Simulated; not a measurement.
# SiTe2O8Cs, r2SCAN: a self-consistent calculation at fixed positions

Program: an electronic-structure code (development build), plane waves with its own PAW datasets. The cell is a known structure type with other elements put in, at an estimated volume, with no exact symmetry. It was generated, and needn't be a real material.

## Input

Lengths are in Å, energies in eV and positions fractional. Keys for the starting density, mixing and convergence are left out.

```yaml
crystal:
  lattice:
    - [5.138966, -0.00066714, 0.00246053]
    - [-2.57006062, 4.44650564, 0.00012703]
    - [0.00470501, 0.00299764, 9.82675933]
  atoms:
    - { symbol: Si, position: [0.972944, 0.98636, 0.468176] }
    - { symbol: Te, position: [0.347653, 0.688166, 0.677878] }
    - { symbol: Te, position: [0.700596, 0.345942, 0.291564] }
    - { symbol: O, position: [0.337061, 0.690399, 0.856583] }
    - { symbol: O, position: [0.651012, 0.343981, 0.136795] }
    - { symbol: O, position: [0.347474, 0.019173, 0.370309] }
    - { symbol: O, position: [0.928238, 0.28182, 0.36292] }
    - { symbol: O, position: [0.682797, 0.631801, 0.381179] }
    - { symbol: O, position: [0.686767, 0.97098, 0.614996] }
    - { symbol: O, position: [0.042716, 0.719565, 0.620829] }
    - { symbol: O, position: [0.309798, 0.317709, 0.604721] }
    - { symbol: Cs, position: [0.024643, 0.008532, 0.024186] }
kpoints:
  mp_grid: { grid: [4, 4, 2], shift: [0.0, 0.5, 0.5] }
magnetization:
  spin_polarized: false
scf:
  occupations: { method: fermi_dirac }
  lower_state_search: "off"
hamiltonian:
  pseudopotentials: { kind: paw }
  xc: r2scan
basis:
  ecutwfc: 500
```

## Result

- Free energy: -24849.3217 eV per cell, -2070.7768 eV per atom (its zero depends on the PAW datasets)
- Energy extrapolated to zero smearing: -24849.2908 eV per cell
- Valence electrons: 93
- k-points at the start of the run: 16
- Spin: not polarised

Electrons near each atom are the smooth valence density's integral over a sphere (radii in Å: Si 1.40, Te 1.40, O 0.95, Cs 1.40). The spheres may overlap, only waves up to 11 Å⁻¹ are summed, and the values aren't ionic charges.

| Atom | Electrons |
|---|---|
| Si 1 | 3.49 |
| Te 2 | 15.81 |
| Te 3 | 17.62 |
| O 4 | 5.77 |
| O 5 | 6.13 |
| O 6 | 5.71 |
| O 7 | 6.22 |
| O 8 | 5.89 |
| O 9 | 5.86 |
| O 10 | 5.81 |
| O 11 | 5.62 |
| Cs 12 | 6.67 |

Long-wave Fourier components of the smooth valence density, as its integral over the cell times exp(-iG·r), in electrons:

| h k l | d, Å | Re | Im |
|---|---|---|---|
| 0 0 1 | 9.827 | -23.9 | -3.75 |
| 0 0 2 | 4.913 | -11.3 | -4.38 |
| 1 -1 0 | 4.450 | -10.5 | -2.08 |
| 1 0 0 | 4.449 | -8.74 | 2.13 |
| 0 1 0 | 4.446 | -6.40 | 0.99 |
| 1 0 1 | 4.055 | 30.7 | -2.72 |
| 1 -1 1 | 4.054 | -22.9 | -1.26 |
| 1 -1 -1 | 4.053 | 28.5 | -2.73 |
| 0 1 1 | 4.052 | -26.5 | 0.69 |
| 1 0 -1 | 4.051 | -24.7 | 1.75 |
| 0 1 -1 | 4.050 | 30.0 | -4.76 |
| 1 0 2 | 3.300 | 3.34 | -2.44 |
| 1 -1 2 | 3.299 | 20.0 | -1.59 |
| 0 1 2 | 3.298 | 17.5 | 0.30 |

This state isn't known to be the ground state.
